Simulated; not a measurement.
# Se8Cu4Ce4, a composed functional: a self-consistent calculation at fixed positions

Program: an electronic-structure code (development build), plane waves with its own PAW datasets. The cell is a slab in vacuum. It was generated, and needn't be a real material.

## Input

Lengths are in Å, energies in eV and positions fractional. Keys for the starting density, mixing and convergence are left out.

```yaml
crystal:
  lattice:
    - [6.420533, 0.0, 0.0]
    - [-0.31058, -6.8312, 0.0]
    - [0.0, 0.0, 20.094837]
  atoms:
    - { symbol: Se, position: [0.576454, 0.009506, 0.358496] }
    - { symbol: Se, position: [0.410974, 0.502873, 0.172578] }
    - { symbol: Se, position: [0.419901, 0.004443, 0.153449] }
    - { symbol: Se, position: [0.581293, 0.512861, 0.342142] }
    - { symbol: Se, position: [0.096127, 0.279807, 0.031708] }
    - { symbol: Se, position: [0.892706, 0.229441, 0.216324] }
    - { symbol: Se, position: [0.903048, 0.712932, 0.112154] }
    - { symbol: Se, position: [0.086916, 0.780328, 0.298004] }
    - { symbol: Cu, position: [0.072178, 0.057921, 0.129172] }
    - { symbol: Cu, position: [0.934155, 0.450575, 0.314125] }
    - { symbol: Cu, position: [0.921127, 0.935701, 0.011563] }
    - { symbol: Cu, position: [0.057833, 0.554377, 0.197221] }
    - { symbol: Ce, position: [0.299634, 0.19878, 0.273552] }
    - { symbol: Ce, position: [0.695424, 0.303886, 0.090944] }
    - { symbol: Ce, position: [0.693161, 0.798618, 0.242487] }
    - { symbol: Ce, position: [0.307562, 0.700191, 0.051723] }
kpoints:
  mp_grid: { grid: [3, 3, 1], shift: [0.5, 0.5, 0.0] }
magnetization:
  spin_polarized: false
scf:
  occupations: { method: fermi_dirac }
  lower_state_search: "off"
hamiltonian:
  pseudopotentials: { kind: paw }
  xc:
    exchange: { pbe: { weight: 1.0, kappa: 1.007, mu: 0.2339 } }
    correlation: pbe
basis:
  ecutwfc: 420
```

## Result

- Free energy: -96757.2086 eV per cell, -6047.3255 eV per atom (its zero depends on the PAW datasets)
- Energy extrapolated to zero smearing: -96756.7023 eV per cell
- Valence electrons: 252
- k-points at the start of the run: 5
- Spin: not polarised

Electrons near each atom are the smooth valence density's integral over a sphere (radii in Å: Se 1.40, Cu 1.40, Ce 1.40). The spheres may overlap, only waves up to 11 Å⁻¹ are summed, and the values aren't ionic charges.

| Atom | Electrons |
|---|---|
| Se 1 | 14.92 |
| Se 2 | 15.25 |
| Se 3 | 15.26 |
| Se 4 | 14.98 |
| Se 5 | 15.07 |
| Se 6 | 15.23 |
| Se 7 | 15.25 |
| Se 8 | 15.08 |
| Cu 9 | 18.72 |
| Cu 10 | 18.51 |
| Cu 11 | 18.28 |
| Cu 12 | 18.85 |
| Ce 13 | 9.33 |
| Ce 14 | 9.36 |
| Ce 15 | 9.39 |
| Ce 16 | 9.33 |

Long-wave Fourier components of the smooth valence density, as the integral over the cell of the density times exp(-iG·r), in electrons:

| h k l | d, Å | Re | Im |
|---|---|---|---|
| 0 0 1 | 20.095 | 74.1 | -180 |
| 0 0 2 | 10.047 | -51.5 | -50.1 |
| 0 1 0 | 6.831 | -2.24 | 1.24 |
| 0 0 3 | 6.698 | 18.2 | -9.86 |
| 0 1 1 | 6.468 | 18.9 | 13.5 |
| 0 1 -1 | 6.468 | 16.9 | -16.6 |
| 1 0 0 | 6.414 | 48.9 | 2.29 |
| 1 0 1 | 6.110 | 43.3 | -39.6 |
| 1 0 -1 | 6.110 | 40.3 | 11.1 |
| 0 1 2 | 5.649 | 26.9 | -11.8 |
| 0 1 -2 | 5.649 | 32.8 | 10.4 |
| 1 0 2 | 5.406 | -18.5 | -28.2 |
| 1 0 -2 | 5.406 | 26.2 | 27.8 |
| 0 0 4 | 5.024 | -12.5 | -31.3 |

This state isn't known to be the ground state. Spin polarisation was switched off, and a magnetic state may lie much lower.
